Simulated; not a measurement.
# Fe2In4S8, PBE: a self-consistent calculation at fixed positions

Program: an electronic-structure code (development build), plane waves with its own PAW datasets. The cell is strained, with displaced atoms. It was generated, and needn't be a real material.

## Input

Lengths are in Å, energies in eV and positions fractional. Keys for the starting density, mixing and convergence are left out.

```yaml
crystal:
  lattice:
    - [-0.040521, 5.485045, 5.380879]
    - [5.347736, -0.031565, 5.371923]
    - [5.313557, 5.44191, 0.002614]
  atoms:
    - { symbol: Fe, position: [0.015885, 0.994536, 0.01626] }
    - { symbol: Fe, position: [0.240962, 0.228933, 0.290172] }
    - { symbol: In, position: [0.642488, 0.626328, 0.6188] }
    - { symbol: In, position: [0.129283, 0.619602, 0.631503] }
    - { symbol: In, position: [0.600487, 0.643148, 0.149361] }
    - { symbol: In, position: [0.637732, 0.124439, 0.636706] }
    - { symbol: S, position: [0.368661, 0.403722, 0.384583] }
    - { symbol: S, position: [0.393095, 0.867992, 0.864771] }
    - { symbol: S, position: [0.393028, 0.327202, 0.859614] }
    - { symbol: S, position: [0.869077, 0.388601, 0.883903] }
    - { symbol: S, position: [0.822918, 0.441821, 0.359483] }
    - { symbol: S, position: [0.84108, 0.895395, 0.844656] }
    - { symbol: S, position: [0.375598, 0.883242, 0.360533] }
    - { symbol: S, position: [0.856529, 0.869286, 0.399669] }
kpoints:
  mp_grid: { grid: [3, 3, 3], shift: [0.5, 0.5, 0.0] }
magnetization:
  spin_polarized: false
scf:
  occupations: { method: fermi_dirac }
  lower_state_search: "off"
hamiltonian:
  pseudopotentials: { kind: paw }
  xc: pbe
basis:
  ecutwfc: 420
```

## Result

- Free energy: -38569.0621 eV per cell, -2754.9330 eV per atom (its zero depends on the PAW datasets)
- Energy extrapolated to zero smearing: -38568.7346 eV per cell
- Valence electrons: 132
- k-points at the start of the run: 14
- Spin: not polarised

Electrons near each atom are the smooth valence density's integral over a sphere (radii in Å: Fe 1.40, In 1.40, S 1.32). The spheres may overlap, only waves up to 11 Å⁻¹ are summed, and the values aren't ionic charges.

| Atom | Electrons |
|---|---|
| Fe 1 | 15.18 |
| Fe 2 | 15.25 |
| In 3 | 11.48 |
| In 4 | 11.40 |
| In 5 | 11.58 |
| In 6 | 11.69 |
| S 7 | 5.33 |
| S 8 | 5.30 |
| S 9 | 5.34 |
| S 10 | 5.25 |
| S 11 | 5.42 |
| S 12 | 5.41 |
| S 13 | 5.43 |
| S 14 | 5.35 |

Long-wave Fourier components of the smooth valence density, as its integral over the cell times exp(-iG·r), in electrons:

| h k l | d, Å | Re | Im |
|---|---|---|---|
| 1 0 0 | 6.272 | -3.54 | 2.45 |
| 0 1 0 | 6.258 | 1.07 | 3.85 |
| 1 1 1 | 6.210 | -4.96 | -5.16 |
| 0 0 1 | 6.206 | -6.56 | 0.69 |
| 1 0 1 | 5.479 | -2.32 | 0.08 |
| 1 1 0 | 5.375 | -2.43 | -3.64 |
| 0 1 1 | 5.351 | 6.41 | 0.30 |
| 1 -1 0 | 3.855 | 25.5 | -1.67 |
| 2 1 1 | 3.841 | 25.5 | -3.96 |
| 0 1 -1 | 3.833 | 23.8 | 1.45 |
| 1 1 2 | 3.802 | 25.1 | -8.30 |
| 1 0 -1 | 3.794 | 25.4 | -0.30 |
| 1 2 1 | 3.790 | 24.5 | 1.64 |
| 2 0 1 | 3.306 | 29.2 | 17.1 |

This state isn't known to be the ground state.
